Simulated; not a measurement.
# LuS2Rb, r2SCAN: a self-consistent calculation at fixed positions

Program: an electronic-structure code (development build), plane waves with its own PAW datasets. The cell is a slab in vacuum. It was generated, and needn't be a real material.

## Input

Lengths are in Å, energies in eV and positions fractional. Keys for the starting density, mixing and convergence are left out.

```yaml
crystal:
  lattice:
    - [8.118697, 0.0, 0.0]
    - [-1.00954, -3.939697, 0.0]
    - [0.0, 0.0, 11.577892]
  atoms:
    - { symbol: Lu, position: [0.501142, 0.683847, 0.109076] }
    - { symbol: S, position: [0.673474, 0.223979, 0.039465] }
    - { symbol: S, position: [0.268568, 0.098399, 0.20502] }
    - { symbol: Rb, position: [0.924014, 0.383378, 0.260571] }
kpoints:
  mp_grid: { grid: [3, 5, 1], shift: [0.5, 0.0, 0.0] }
magnetization:
  spin_polarized: false
scf:
  occupations: { method: fermi_dirac }
  lower_state_search: "off"
hamiltonian:
  pseudopotentials: { kind: paw }
  xc: r2scan
basis:
  ecutwfc: 500
```

## Result

- Free energy: -19837.8721 eV per cell, -4959.4680 eV per atom (its zero depends on the PAW datasets)
- Energy extrapolated to zero smearing: -19837.8715 eV per cell
- Valence electrons: 46
- k-points at the start of the run: 8
- Spin: not polarised

Electrons near each atom are the smooth valence density's integral over a sphere (radii in Å: Lu 1.40, S 1.32, Rb 1.40). The spheres may overlap, only waves up to 11 Å⁻¹ are summed, and the values aren't ionic charges.

| Atom | Electrons |
|---|---|
| Lu 1 | 22.71 |
| S 2 | 5.39 |
| S 3 | 5.19 |
| Rb 4 | 7.45 |

Long-wave Fourier components of the smooth valence density, as the integral over the cell of the density times exp(-iG·r), in electrons:

| h k l | d, Å | Re | Im |
|---|---|---|---|
| 0 0 1 | 11.578 | 25.5 | -30.5 |
| 1 0 0 | 7.865 | -19.5 | 2.88 |
| 1 0 1 | 6.506 | -20.9 | 12.1 |
| 1 0 -1 | 6.506 | -19.4 | -5.84 |
| 0 0 2 | 5.789 | -2.44 | -25.7 |
| 1 0 2 | 4.662 | -11.6 | 26.9 |
| 1 0 -2 | 4.662 | -10.2 | -17.6 |
| 0 1 0 | 3.940 | -7.96 | 7.71 |
| 1 -1 0 | 3.935 | 0.70 | 14.2 |
| 2 0 0 | 3.932 | 16.6 | 1.86 |
| 0 0 3 | 3.859 | -8.10 | -12.0 |
| 0 1 1 | 3.730 | 0.27 | 15.2 |
| 0 1 -1 | 3.730 | -8.50 | 3.78 |
| 1 -1 1 | 3.726 | 12.3 | 10.6 |

This state isn't known to be the ground state.
